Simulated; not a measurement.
# TeNi3O6, LDA: a self-consistent calculation at fixed positions

Program: an electronic-structure code (development build), plane waves with its own PAW datasets. The cell matches entry 2211031 of the Crystallography Open Database, at 1.042 times its volume per atom.

## Input

Lengths are in Å, energies in eV and positions fractional. Keys for the starting density, mixing and convergence are left out.

```yaml
crystal:
  lattice:
    - [2.589245, 4.4847, 0.0]
    - [-2.589245, 4.4847, 0.0]
    - [-2.589245, 1.494897, 4.651691]
  atoms:
    - { symbol: Te, position: [0.70847, 0.58306, 0.12551] }
    - { symbol: Ni, position: [0.50655, 0.9869, 0.51975] }
    - { symbol: Ni, position: [0.2144, 0.5712, 0.6432] }
    - { symbol: Ni, position: [0.01272, 0.97456, 0.03806] }
    - { symbol: O, position: [0.9143, 0.4711, 0.8535] }
    - { symbol: O, position: [0.6146, 0.0608, 0.8535] }
    - { symbol: O, position: [0.3246, 0.7611, 0.8535] }
    - { symbol: O, position: [0.4383, 0.7511, 0.3359] }
    - { symbol: O, position: [0.8106, 0.1024, 0.3359] }
    - { symbol: O, position: [0.087, 0.4747, 0.3359] }
kpoints:
  mp_grid: { grid: [4, 5, 4], shift: [0.5, 0.5, 0.0] }
magnetization:
  spin_polarized: true
  magnetic_field: -9.97
scf:
  occupations: { method: fermi_dirac }
hamiltonian:
  pseudopotentials: { kind: paw }
  xc: lda
basis:
  ecutwfc: 420
```

## Result

- Free energy: -27470.8765 eV per cell, -2747.0877 eV per atom (its zero depends on the PAW datasets)
- Energy extrapolated to zero smearing: -27470.8469 eV per cell
- Valence electrons: 106
- k-points at the start of the run: 40
- Spin: collinear
- Total spin moment of the cell: about -2.0 μB

Electrons near each atom are the smooth valence density's integral over a sphere (radii in Å: Te 1.40, Ni 1.38, O 0.95). The spheres may overlap, only waves up to 11 Å⁻¹ are summed, and the values aren't ionic charges. The spin moments are the program's own, from other spheres that don't overlap.

| Atom | Electrons | Spin moment, μB |
|---|---|---|
| Te 1 | 15.08 | 0.00 |
| Ni 2 | 17.57 | -1.39 |
| Ni 3 | 17.45 | -1.43 |
| Ni 4 | 17.70 | 1.28 |
| O 5 | 5.66 | -0.08 |
| O 6 | 5.66 | -0.08 |
| O 7 | 5.66 | -0.08 |
| O 8 | 5.67 | -0.04 |
| O 9 | 5.67 | -0.04 |
| O 10 | 5.67 | -0.04 |

Long-wave Fourier components of the smooth valence density, as its integral over the cell times exp(-iG·r), in electrons:

| h k l | d, Å | Re | Im |
|---|---|---|---|
| 0 0 1 | 4.652 | -0.04 | 0.96 |
| 0 1 1 | 4.270 | 0.14 | -2.70 |
| 1 0 0 | 4.270 | 0.13 | -2.72 |
| 1 1 0 | 4.270 | 0.13 | 2.72 |
| 0 1 0 | 3.773 | 5.82 | 18.7 |
| 1 0 -1 | 3.773 | 5.81 | 18.7 |
| 1 1 1 | 3.773 | 5.81 | -18.7 |
| 1 1 -1 | 2.754 | 35.0 | -9.62 |
| 0 1 2 | 2.754 | 35.0 | 9.62 |
| 1 0 1 | 2.754 | 35.0 | 9.62 |
| 1 -1 -1 | 2.589 | 34.2 | -0.26 |
| 1 2 1 | 2.589 | 34.2 | -0.27 |
| 2 1 0 | 2.589 | 34.2 | 0.27 |
| 0 1 -1 | 2.370 | 3.78 | 5.32 |

This state isn't known to be the ground state.
